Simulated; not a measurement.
# Co2Ge4, PBE0: a self-consistent calculation at fixed positions

Program: an electronic-structure code (development build), plane waves with its own PAW datasets. The cell is a known structure type with other elements put in, then strained and with its atoms displaced. It was generated, and needn't be a real material.

## Input

Lengths are in Å, energies in eV and positions fractional. Keys for the starting density, mixing and convergence are left out.

```yaml
crystal:
  lattice:
    - [-0.015721, 4.731349, 0.032072]
    - [0.00025, -2.336083, 4.377602]
    - [4.171037, 2.352007, 0.008864]
  atoms:
    - { symbol: Co, position: [0.999218, 0.997402, 0.001872] }
    - { symbol: Co, position: [0.2493, 0.498117, 0.505525] }
    - { symbol: Ge, position: [0.676255, 0.017492, 0.654558] }
    - { symbol: Ge, position: [0.311887, 0.001022, 0.32533] }
    - { symbol: Ge, position: [0.587021, 0.494614, 0.83645] }
    - { symbol: Ge, position: [0.917088, 0.502533, 0.161189] }
kpoints:
  mp_grid: { grid: [3, 3, 3], shift: [0, 0, 0] }
magnetization:
  spin_polarized: false
scf:
  occupations: { method: fermi_dirac }
hamiltonian:
  pseudopotentials: { kind: paw }
  xc: pbe0
basis:
  ecutwfc: 420
```

## Result

The hybrid ran on the mesh above. Its free energy and density were then corrected to a 5×4×4 mesh, by adding the change that a PBE run showed between the two meshes.

- Free energy: -27428.3278 eV per cell, -4571.3880 eV per atom (its zero depends on the PAW datasets)
- Valence electrons: 90
- k-points at the start of the run: 14
- Spin: not polarised

Electrons near each atom are the smooth valence density's integral over a sphere (radii in Å: Co 1.39, Ge 1.40). The spheres may overlap, only waves up to 11 Å⁻¹ are summed, and the values aren't ionic charges.

| Atom | Electrons |
|---|---|
| Co 1 | 16.77 |
| Co 2 | 16.74 |
| Ge 3 | 13.09 |
| Ge 4 | 13.09 |
| Ge 5 | 13.08 |
| Ge 6 | 13.11 |

Long-wave Fourier components of the smooth valence density, as its integral over the cell times exp(-iG·r), in electrons:

| h k l | d, Å | Re | Im |
|---|---|---|---|
| 0 1 0 | 4.393 | -0.06 | -1.48 |
| 0 0 1 | 4.179 | 0.30 | -0.31 |
| 1 0 0 | 3.756 | 5.29 | -3.28 |
| 1 0 1 | 3.734 | 2.09 | 2.56 |
| 1 -1 0 | 3.718 | 3.97 | 1.45 |
| 1 -1 1 | 3.705 | 2.27 | -6.48 |
| 0 1 -1 | 3.033 | 4.25 | 2.27 |
| 0 1 1 | 3.023 | 6.78 | -0.43 |
| 1 1 0 | 2.404 | 4.75 | 3.30 |
| 1 1 1 | 2.396 | 0.63 | -3.24 |
| 1 -2 0 | 2.374 | 2.77 | -3.45 |
| 1 -2 1 | 2.373 | 3.61 | 1.80 |
| 2 -1 1 | 2.365 | -0.39 | 3.87 |
| 1 0 -1 | 2.328 | 27.0 | 27.0 |

This state isn't known to be the ground state.
